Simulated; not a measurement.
# Pd3Tl3Y3, a composed functional: a self-consistent calculation at fixed positions

Program: an electronic-structure code (development build), plane waves with its own PAW datasets. The cell is strained, with displaced atoms. It was generated, and needn't be a real material.

## Input

Lengths are in Å, energies in eV and positions fractional. Keys for the starting density, mixing and convergence are left out.

```yaml
crystal:
  lattice:
    - [3.810721, 6.8487, -0.008072]
    - [-3.885608, 6.891936, -0.034524]
    - [0.012806, -0.011906, 3.874784]
  atoms:
    - { symbol: Pd, position: [0.017882, 0.013311, 0.515901] }
    - { symbol: Tl, position: [0.244697, 0.765717, 0.883593] }
    - { symbol: Tl, position: [0.715786, 0.99552, 0.9477] }
    - { symbol: Tl, position: [0.994681, 0.219996, 0.961709] }
    - { symbol: Pd, position: [0.308701, 0.304713, 0.898189] }
    - { symbol: Pd, position: [0.683375, 0.688011, 0.023292] }
    - { symbol: "Y", position: [0.563404, 0.422942, 0.550488] }
    - { symbol: "Y", position: [0.45142, 0.956033, 0.49937] }
    - { symbol: "Y", position: [0.069279, 0.540244, 0.457813] }
kpoints:
  mp_grid: { grid: [3, 3, 5], shift: [0.0, 0.0, 0.0] }
magnetization:
  spin_polarized: false
scf:
  occupations: { method: fermi_dirac }
  lower_state_search: "off"
hamiltonian:
  pseudopotentials: { kind: paw }
  xc: { exchange: { rpbe: 0.77, rpw86: 0.23 }, correlation: lyp }
basis:
  ecutwfc: 420
```

## Result

- Free energy: -66922.7577 eV per cell, -7435.8620 eV per atom (its zero depends on the PAW datasets)
- Energy extrapolated to zero smearing: -66922.6646 eV per cell
- Valence electrons: 126
- k-points at the start of the run: 23
- Spin: not polarised

Electrons near each atom are the smooth valence density's integral over a sphere (radii in Å: Pd 1.40, Tl 1.40, Y 1.40). The spheres may overlap, only waves up to 11 Å⁻¹ are summed, and the values aren't ionic charges.

| Atom | Electrons |
|---|---|
| Pd 1 | 17.77 |
| Tl 2 | 11.66 |
| Tl 3 | 11.51 |
| Tl 4 | 11.64 |
| Pd 5 | 17.50 |
| Pd 6 | 17.40 |
| Y 7 | 8.85 |
| Y 8 | 9.02 |
| Y 9 | 8.95 |

Long-wave Fourier components of the smooth valence density, as its integral over the cell times exp(-iG·r), in electrons:

| h k l | d, Å | Re | Im |
|---|---|---|---|
| 1 1 0 | 6.870 | -2.29 | -3.58 |
| 0 1 0 | 6.746 | 10.9 | -0.64 |
| 1 0 0 | 6.683 | 4.06 | -5.11 |
| 1 2 0 | 3.955 | 23.3 | -2.75 |
| 2 1 0 | 3.917 | 27.5 | -10.1 |
| 0 0 1 | 3.875 | 14.6 | 18.7 |
| 1 -1 0 | 3.848 | 23.3 | 11.7 |
| 2 2 0 | 3.435 | 16.4 | -12.3 |
| 1 1 -1 | 3.384 | -13.9 | -6.29 |
| 0 2 0 | 3.373 | 0.09 | 1.24 |
| 0 1 -1 | 3.373 | -13.7 | -1.35 |
| 1 1 1 | 3.366 | -25.0 | 3.42 |
| 1 0 1 | 3.356 | 0.70 | 4.71 |
| 1 0 -1 | 3.348 | -19.8 | 9.41 |

This state isn't known to be the ground state.
